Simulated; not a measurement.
# Bi2B4LuBr, BLYP with spin-orbit coupling: a self-consistent calculation at fixed positions

Program: an electronic-structure code (development build), plane waves with its own PAW datasets. The cell is a known structure type with other elements put in, at an estimated volume. It was generated, and needn't be a real material.

## Input

Lengths are in Å, energies in eV and positions fractional. Keys for the starting density, mixing and convergence are left out.

```yaml
crystal:
  lattice:
    - [3.860417, 0.0, 0.0]
    - [0.0, 3.860417, 0.0]
    - [0.0, 0.0, 9.130194]
  atoms:
    - { symbol: Bi, position: [0.5, 0.5, 0.7284] }
    - { symbol: Bi, position: [0.5, 0.5, 0.2716] }
    - { symbol: B, position: [0.5, 0.0, 0.847] }
    - { symbol: B, position: [0.0, 0.5, 0.847] }
    - { symbol: B, position: [0.5, 0.0, 0.153] }
    - { symbol: B, position: [0.0, 0.5, 0.153] }
    - { symbol: Lu, position: [0.0, 0.0, 0.0] }
    - { symbol: Br, position: [0.0, 0.0, 0.5] }
kpoints:
  mp_grid: { grid: [5, 5, 2], shift: [0.0, 0.0, 0.0] }
magnetization:
  noncollinear: true
  spin_orbit: true
scf:
  occupations: { method: fermi_dirac }
hamiltonian:
  pseudopotentials: { kind: paw_fr }
  xc: blyp
basis:
  ecutwfc: 420
```

## Result

- Free energy: -43117.7385 eV per cell, -5389.7173 eV per atom (its zero depends on the PAW datasets)
- Energy extrapolated to zero smearing: -43117.6589 eV per cell
- Valence electrons: 74
- k-points at the start of the run: 12
- Spin: spinor wavefunctions, with every site's spin moment under 0.01 μB

Electrons near each atom are the smooth valence density's integral over a sphere (radii in Å: Bi 1.40, B 1.15, Lu 1.40, Br 1.40). The spheres may overlap, only waves up to 11 Å⁻¹ are summed, and the values aren't ionic charges.

| Atom | Electrons |
|---|---|
| Bi 1 | 13.24 |
| Bi 2 | 13.24 |
| B 3 | 2.83 |
| B 4 | 2.83 |
| B 5 | 2.83 |
| B 6 | 2.83 |
| Lu 7 | 23.48 |
| Br 8 | 6.10 |

Long-wave Fourier components of the smooth valence density, as its integral over the cell times exp(-iG·r), in electrons:

| h k l | d, Å | Re | Im |
|---|---|---|---|
| 0 0 1 | 9.130 | 19.9 | 0.00 |
| 0 0 2 | 4.565 | 1.70 | 0.00 |
| 0 1 0 | 3.860 | 4.07 | 0.00 |
| 1 0 0 | 3.860 | 4.07 | 0.00 |
| 0 1 1 | 3.556 | 17.6 | 0.00 |
| 0 1 -1 | 3.556 | 17.6 | 0.00 |
| 1 0 1 | 3.556 | 17.6 | 0.00 |
| 1 0 -1 | 3.556 | 17.6 | 0.00 |
| 0 0 3 | 3.043 | 15.3 | 0.00 |
| 0 1 2 | 2.948 | 34.8 | 0.00 |
| 0 1 -2 | 2.948 | 34.8 | 0.00 |
| 1 0 2 | 2.948 | 34.8 | 0.00 |
| 1 0 -2 | 2.948 | 34.8 | 0.00 |
| 1 1 0 | 2.730 | 28.0 | 0.00 |

This state isn't known to be the ground state.
